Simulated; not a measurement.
# CrO2H, PBE0: a self-consistent calculation at fixed positions

Program: an electronic-structure code (development build), plane waves with its own PAW datasets. The cell matches entry 9012133 of the Crystallography Open Database, at 0.980 times its volume per atom.

## Input

Lengths are in Å, energies in eV and positions fractional. Keys for the starting density, mixing and convergence are left out.

```yaml
crystal:
  lattice:
    - [1.48245196, 0.85589873, 4.4630793]
    - [-1.48245196, 0.85589873, 4.4630793]
    - [0.0, -1.71178752, 4.4630793]
  atoms:
    - { symbol: Cr, position: [0.0, 0.0, 0.0], spin: 3.0 }
    - { symbol: O, position: [0.6, 0.6, 0.6], spin: 0.0 }
    - { symbol: O, position: [0.4091, 0.4091, 0.4091], spin: 0.0 }
    - { symbol: H, position: [0.4868, 0.4868, 0.4868], spin: 0.0 }
kpoints:
  mp_grid: { grid: [4, 4, 4], shift: [0, 0, 0] }
magnetization:
  spin_polarized: true
scf:
  occupations: { method: fermi_dirac }
hamiltonian:
  pseudopotentials: { kind: paw }
  xc: pbe0
basis:
  ecutwfc: 420
```

## Result

The hybrid ran on the mesh above. Its free energy and density were then corrected to a 7×7×7 mesh, by adding the change that a PBE run showed between the two meshes.

- Free energy: -4529.8531 eV per cell, -1132.4633 eV per atom (its zero depends on the PAW datasets)
- Valence electrons: 27
- k-points at the start of the run: 13
- Spin: collinear
- Total spin moment of the cell: about 3.0 μB

Electrons near each atom are the smooth valence density's integral over a sphere (radii in Å: Cr 1.40, O 0.95, H 0.66). The spheres may overlap, only waves up to 11 Å⁻¹ are summed, and the values aren't ionic charges. The spin moments are the program's own, from other spheres that don't overlap.

| Atom | Electrons | Spin moment, μB |
|---|---|---|
| Cr 1 | 14.32 | 2.42 |
| O 2 | 5.85 | 0.01 |
| O 3 | 5.96 | 0.00 |
| H 4 | 0.91 | 0.01 |

Long-wave Fourier components of the smooth valence density, as the integral over the cell of the density times exp(-iG·r), in electrons:

| h k l | d, Å | Re | Im |
|---|---|---|---|
| 1 1 1 | 4.463 | 13.0 | -0.35 |
| 0 0 1 | 2.522 | 1.22 | 0.17 |
| 0 1 0 | 2.522 | 1.22 | 0.17 |
| 1 0 0 | 2.522 | 1.22 | 0.17 |
| 1 1 0 | 2.397 | 11.0 | -0.11 |
| 0 1 1 | 2.397 | 11.0 | -0.11 |
| 1 0 1 | 2.397 | 11.0 | -0.11 |
| 2 2 2 | 2.232 | 1.47 | 1.23 |
| 1 1 2 | 2.037 | 2.48 | 0.67 |
| 1 2 1 | 2.037 | 2.48 | 0.67 |
| 2 1 1 | 2.037 | 2.48 | 0.67 |
| 2 2 1 | 1.853 | 11.2 | -0.92 |
| 1 2 2 | 1.853 | 11.2 | -0.92 |
| 2 1 2 | 1.853 | 11.2 | -0.92 |

This state isn't known to be the ground state. The atoms' spin moments are those before the correction to the finer mesh. A hybrid can settle in a wrong state on a partly filled d or f shell, so these values are doubtful.
